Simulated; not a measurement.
# Au4Pb2P4, PBE: a self-consistent calculation at fixed positions

Program: an electronic-structure code (development build), plane waves with its own PAW datasets. The cell matches entry 1510454 of the Crystallography Open Database, at 0.978 times its volume per atom.

## Input

Lengths are in Å, energies in eV and positions fractional. Keys for the starting density, mixing and convergence are left out.

```yaml
crystal:
  lattice:
    - [3.212067, 0.0, 0.0]
    - [1.606033, -5.643001, 0.0]
    - [0.0, 0.0, -11.134052]
  atoms:
    - { symbol: Au, position: [0.22403, 0.55194, 0.75] }
    - { symbol: Au, position: [0.77597, 0.44806, 0.25] }
    - { symbol: Au, position: [0.0, 0.0, 0.0] }
    - { symbol: Au, position: [0.0, 0.0, 0.5] }
    - { symbol: Pb, position: [0.47665, 0.0467, 0.75] }
    - { symbol: Pb, position: [0.52335, 0.9533, 0.25] }
    - { symbol: P, position: [0.20138, 0.59724, 0.95605] }
    - { symbol: P, position: [0.79862, 0.40276, 0.45605] }
    - { symbol: P, position: [0.79862, 0.40276, 0.04395] }
    - { symbol: P, position: [0.20138, 0.59724, 0.54395] }
kpoints:
  mp_grid: { grid: [6, 3, 2], shift: [0.5, 0.0, 0.5] }
magnetization:
  spin_polarized: false
scf:
  occupations: { method: fermi_dirac }
  lower_state_search: "off"
hamiltonian:
  pseudopotentials: { kind: paw }
  xc: pbe
basis:
  ecutwfc: 420
```

## Result

- Free energy: -79434.3130 eV per cell, -7943.4313 eV per atom (its zero depends on the PAW datasets)
- Energy extrapolated to zero smearing: -79434.2650 eV per cell
- Valence electrons: 124
- k-points at the start of the run: 9
- Spin: not polarised

Electrons near each atom are the smooth valence density's integral over a sphere (radii in Å: Au 1.40, Pb 1.40, P 1.39). The spheres may overlap, only waves up to 11 Å⁻¹ are summed, and the values aren't ionic charges.

| Atom | Electrons |
|---|---|
| Au 1 | 18.05 |
| Au 2 | 18.05 |
| Au 3 | 18.00 |
| Au 4 | 18.00 |
| Pb 5 | 11.98 |
| Pb 6 | 11.98 |
| P 7 | 5.15 |
| P 8 | 5.15 |
| P 9 | 5.15 |
| P 10 | 5.15 |

Long-wave Fourier components of the smooth valence density, as its integral over the cell times exp(-iG·r), in electrons:

| h k l | d, Å | Re | Im |
|---|---|---|---|
| 0 1 0 | 5.643 | 11.4 | 0.00 |
| 0 0 2 | 5.567 | -10.1 | 0.00 |
| 0 1 1 | 5.033 | -5.96 | 0.00 |
| 0 1 -1 | 5.033 | 5.96 | 0.00 |
| 0 1 2 | 3.963 | 29.7 | 0.00 |
| 0 1 -2 | 3.963 | 29.7 | 0.00 |
| 0 1 3 | 3.101 | 0.18 | 0.00 |
| 0 1 -3 | 3.101 | -0.18 | 0.00 |
| 1 0 0 | 3.089 | 14.9 | 0.00 |
| 1 1 0 | 3.089 | 14.9 | 0.00 |
| 1 0 1 | 2.977 | 26.9 | 0.00 |
| 1 0 -1 | 2.977 | -26.9 | 0.00 |
| 1 1 1 | 2.977 | -26.8 | 0.00 |
| 1 1 -1 | 2.977 | 26.8 | 0.00 |

This state isn't known to be the ground state.
